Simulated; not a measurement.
# Cu2F4, r2SCAN: a self-consistent calculation at fixed positions

Program: an electronic-structure code (development build), plane waves with its own PAW datasets. The cell is a known structure type with other elements put in, at an estimated volume. It was generated, and needn't be a real material.

## Input

Lengths are in Å, energies in eV and positions fractional. Keys for the starting density, mixing and convergence are left out.

```yaml
crystal:
  lattice:
    - [4.82270219, 0.0, 0.0]
    - [0.0, 4.82270219, 0.0]
    - [0.0, 0.0, 3.17021137]
  atoms:
    - { symbol: Cu, position: [0.0, 0.0, 0.0], spin: 1.0 }
    - { symbol: Cu, position: [0.5, 0.5, 0.5], spin: 1.0 }
    - { symbol: F, position: [0.304, 0.304, 0.0] }
    - { symbol: F, position: [0.696, 0.696, 0.0] }
    - { symbol: F, position: [0.804, 0.196, 0.5] }
    - { symbol: F, position: [0.196, 0.804, 0.5] }
kpoints:
  mp_grid: { grid: [4, 4, 6], shift: [0.5, 0.5, 0.0] }
magnetization:
  spin_polarized: true
scf:
  occupations: { method: fermi_dirac }
hamiltonian:
  pseudopotentials: { kind: paw }
  xc: r2scan
basis:
  ecutwfc: 500
```

## Result

- Free energy: -16500.3715 eV per cell, -2750.0619 eV per atom (its zero depends on the PAW datasets)
- Energy extrapolated to zero smearing: -16500.3241 eV per cell
- Valence electrons: 66
- k-points at the start of the run: 12
- Spin: collinear
- Total spin moment of the cell: about 2.0 μB

Electrons near each atom are the smooth valence density's integral over a sphere (radii in Å: Cu 1.40, F 0.96). The spheres may overlap, only waves up to 11 Å⁻¹ are summed, and the values aren't ionic charges. The spin moments are the program's own, from other spheres that don't overlap.

| Atom | Electrons | Spin moment, μB |
|---|---|---|
| Cu 1 | 18.39 | 0.77 |
| Cu 2 | 18.39 | 0.77 |
| F 3 | 6.72 | 0.12 |
| F 4 | 6.72 | 0.12 |
| F 5 | 6.72 | 0.12 |
| F 6 | 6.72 | 0.12 |

Long-wave Fourier components of the smooth valence density, as its integral over the cell times exp(-iG·r), in electrons:

| h k l | d, Å | Re | Im |
|---|---|---|---|
| 1 1 0 | 3.410 | 32.7 | 0.00 |
| 1 -1 0 | 3.410 | 32.7 | 0.00 |
| 0 1 1 | 2.649 | 20.4 | 0.00 |
| 0 1 -1 | 2.649 | 20.4 | 0.00 |
| 1 0 1 | 2.649 | 20.4 | 0.00 |
| 1 0 -1 | 2.649 | 20.4 | 0.00 |
| 0 2 0 | 2.411 | 11.1 | 0.00 |
| 2 0 0 | 2.411 | 11.1 | 0.00 |
| 1 1 1 | 2.322 | -16.4 | 0.00 |
| 1 1 -1 | 2.322 | -16.4 | 0.00 |
| 1 -1 1 | 2.322 | 16.4 | 0.00 |
| 1 -1 -1 | 2.322 | 16.4 | 0.00 |
| 1 2 0 | 2.157 | 10.2 | 0.00 |
| 1 -2 0 | 2.157 | -10.2 | 0.00 |

This state isn't known to be the ground state.
